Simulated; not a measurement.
# Sm2Al4Si4, PBE: a self-consistent calculation at fixed positions

Program: an electronic-structure code (development build), plane waves with its own PAW datasets. The cell matches entry 1521448 of the Crystallography Open Database, at 0.980 times its volume per atom.

## Input

Lengths are in Å, energies in eV and positions fractional. Keys for the starting density, mixing and convergence are left out.

```yaml
crystal:
  lattice:
    - [2.08698215, 3.61476036, 0.0]
    - [6.26094645, -3.61476036, 0.0]
    - [0.0, 0.0, 6.67814421]
  atoms:
    - { symbol: Sm, position: [0.0, 0.0, 0.0], spin: -1.0 }
    - { symbol: Sm, position: [0.5, 0.5, 0.0], spin: -1.0 }
    - { symbol: Al, position: [0.0, 0.3333, 0.6418] }
    - { symbol: Al, position: [0.5, 0.8333, 0.6418] }
    - { symbol: Al, position: [0.0, 0.6667, 0.3582] }
    - { symbol: Al, position: [0.5, 0.1667, 0.3582] }
    - { symbol: Si, position: [0.0, 0.3333, 0.2643] }
    - { symbol: Si, position: [0.5, 0.8333, 0.2643] }
    - { symbol: Si, position: [0.0, 0.6667, 0.7357] }
    - { symbol: Si, position: [0.5, 0.1667, 0.7357] }
kpoints:
  mp_grid: { grid: [4, 3, 3], shift: [0.5, 0.5, 0.0] }
magnetization:
  spin_polarized: true
scf:
  occupations: { method: fermi_dirac }
  lower_state_search: "off"
hamiltonian:
  pseudopotentials: { kind: paw }
  xc: pbe
basis:
  ecutwfc: 420
```

## Result

- Free energy: -21186.0637 eV per cell, -2118.6064 eV per atom (its zero depends on the PAW datasets)
- Valence electrons: 60
- Spin: collinear
- Total spin moment of the cell: about -11.6 μB

Electrons near each atom are the smooth valence density's integral over a sphere (radii in Å: Sm 1.40, Al 1.40, Si 1.40). The spheres may overlap, only waves up to 11 Å⁻¹ are summed, and the values aren't ionic charges. The spin moments are the program's own, from other spheres that don't overlap.

| Atom | Electrons | Spin moment, μB |
|---|---|---|
| Sm 1 | 13.81 | -5.53 |
| Sm 2 | 13.81 | -5.53 |
| Al 3 | 2.22 | 0.00 |
| Al 4 | 2.22 | 0.00 |
| Al 5 | 2.22 | 0.00 |
| Al 6 | 2.22 | 0.00 |
| Si 7 | 3.55 | 0.02 |
| Si 8 | 3.55 | 0.02 |
| Si 9 | 3.55 | 0.02 |
| Si 10 | 3.55 | 0.02 |

Long-wave Fourier components of the smooth valence density, as its integral over the cell times exp(-iG·r), in electrons:

| h k l | d, Å | Re | Im |
|---|---|---|---|
| 0 0 1 | 6.678 | 21.0 | 0.00 |
| 1 -1 0 | 3.615 | 15.1 | 0.00 |
| 1 1 0 | 3.615 | 15.1 | 0.00 |
| 0 2 0 | 3.615 | 15.1 | 0.00 |
| 0 0 2 | 3.339 | 12.8 | 0.00 |
| 1 1 1 | 3.179 | 16.5 | 0.00 |
| 1 1 -1 | 3.179 | 22.3 | 0.00 |
| 1 -1 1 | 3.179 | 22.3 | 0.00 |
| 1 -1 -1 | 3.179 | 16.5 | 0.00 |
| 0 2 1 | 3.179 | 22.3 | 0.00 |
| 0 2 -1 | 3.179 | 16.5 | 0.00 |
| 1 1 2 | 2.453 | 15.0 | 0.00 |
| 1 1 -2 | 2.453 | 15.0 | 0.00 |
| 1 -1 2 | 2.453 | 15.0 | 0.00 |

This state isn't known to be the ground state. An open f shell has many self-consistent states, and a run often ends in a higher one.
